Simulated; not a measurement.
# B2Ho, PBE: a self-consistent calculation at fixed positions

Program: an electronic-structure code (development build), plane waves with its own PAW datasets. The cell is strained, with displaced atoms. It was generated, and needn't be a real material.

## Input

Lengths are in Å, energies in eV and positions fractional. Keys for the starting density, mixing and convergence are left out.

```yaml
crystal:
  lattice:
    - [3.23533, 0.08029, -0.044605]
    - [-1.548131, 2.806066, 0.017626]
    - [-0.051837, -0.006275, 3.601737]
  atoms:
    - { symbol: B, position: [0.274522, 0.616297, 0.504309] }
    - { symbol: B, position: [0.714238, 0.387639, 0.522759] }
    - { symbol: Ho, position: [0.025985, 0.040322, 0.034022] }
kpoints:
  mp_grid: { grid: [6, 6, 5], shift: [0.5, 0.5, 0.5] }
magnetization:
  spin_polarized: false
scf:
  occupations: { method: fermi_dirac }
  lower_state_search: "off"
hamiltonian:
  pseudopotentials: { kind: paw }
  xc: pbe
basis:
  ecutwfc: 420
```

## Result

- Free energy: -11629.4001 eV per cell, -3876.4667 eV per atom (its zero depends on the PAW datasets)
- Energy extrapolated to zero smearing: -11629.1229 eV per cell
- Valence electrons: 27
- k-points at the start of the run: 90
- Spin: not polarised

Electrons near each atom are the smooth valence density's integral over a sphere (radii in Å: B 1.15, Ho 1.40). The spheres may overlap, only waves up to 11 Å⁻¹ are summed, and the values aren't ionic charges.

| Atom | Electrons |
|---|---|
| B 1 | 3.19 |
| B 2 | 3.15 |
| Ho 3 | 19.37 |

Long-wave Fourier components of the smooth valence density, as the integral over the cell of the density times exp(-iG·r), in electrons:

| h k l | d, Å | Re | Im |
|---|---|---|---|
| 0 0 1 | 3.601 | 11.3 | -2.95 |
| 1 0 0 | 2.871 | 12.6 | -2.17 |
| 0 1 0 | 2.844 | 10.6 | -3.26 |
| 1 -1 0 | 2.752 | 11.4 | 1.09 |
| 1 0 -1 | 2.274 | 11.1 | 0.59 |
| 0 1 -1 | 2.234 | 11.6 | -0.34 |
| 0 1 1 | 2.229 | 10.6 | -4.83 |
| 1 0 1 | 2.217 | 9.86 | -3.83 |
| 1 -1 -1 | 2.211 | 10.6 | 3.19 |
| 1 -1 1 | 2.163 | 10.9 | -1.28 |
| 0 0 2 | 1.800 | 7.90 | -3.42 |
| 1 1 0 | 1.671 | 6.80 | -2.92 |
| 2 -1 0 | 1.616 | 6.87 | -0.49 |
| 1 -2 0 | 1.601 | 6.59 | 2.28 |

This state isn't known to be the ground state. Spin polarisation was switched off, and a magnetic state may lie much lower.
